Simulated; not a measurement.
# N, PBE: a self-consistent calculation at fixed positions

Program: an electronic-structure code (development build), plane waves with its own PAW datasets. The system is an isolated atom, molecule or cluster in a periodic box.

## Input

Lengths are in Å, energies in eV and positions fractional. Keys for the starting density, mixing and convergence are left out.

```yaml
crystal:
  lattice:
    - [7.558696, 0.0, 0.0]
    - [0.0, 8.379484, 0.0]
    - [0.0, 0.0, 9.256267]
  atoms:
    - { symbol: "N", position: [0.079543, 0.767549, 0.895696] }
kpoints:
  mp_grid: { grid: [1, 1, 1], shift: [0.0, 0.0, 0.0] }
magnetization:
  spin_polarized: false
scf:
  occupations: { method: fermi_dirac }
  lower_state_search: "off"
hamiltonian:
  pseudopotentials: { kind: paw }
  xc: pbe
basis:
  ecutwfc: 420
```

## Result

- Free energy: -376.0243 eV per cell, -376.0243 eV per atom (its zero depends on the PAW datasets)
- Energy extrapolated to zero smearing: -375.8164 eV per cell
- Valence electrons: 5
- k-points at the start of the run: 1
- Spin: not polarised

Electrons near each atom are the smooth valence density's integral over a sphere (radii in Å: N 1.02). The spheres may overlap, only waves up to 11 Å⁻¹ are summed, and the values aren't ionic charges.

| Atom | Electrons |
|---|---|
| N 1 | 3.99 |

Long-wave Fourier components of the smooth valence density, as its integral over the cell times exp(-iG·r), in electrons:

| h k l | d, Å | Re | Im |
|---|---|---|---|
| 0 0 1 | 9.256 | 3.75 | 2.88 |
| 0 1 0 | 8.380 | 0.52 | 4.65 |
| 1 0 0 | 7.559 | 4.04 | -2.21 |
| 0 1 1 | 6.212 | -2.30 | 3.79 |
| 0 1 -1 | 6.212 | 3.07 | 3.20 |
| 1 0 1 | 5.855 | 4.32 | 0.68 |
| 1 0 -1 | 5.855 | 1.76 | -4.00 |
| 1 1 0 | 5.613 | 2.47 | 3.54 |
| 1 -1 0 | 5.613 | -1.64 | -4.00 |
| 1 1 1 | 4.799 | -0.19 | 4.10 |
| 1 1 -1 | 4.799 | 3.91 | 1.23 |
| 1 -1 1 | 4.799 | 1.08 | -3.96 |
| 1 -1 -1 | 4.799 | -3.55 | -2.06 |
| 0 0 2 | 4.628 | 1.04 | 3.91 |

This state isn't known to be the ground state.
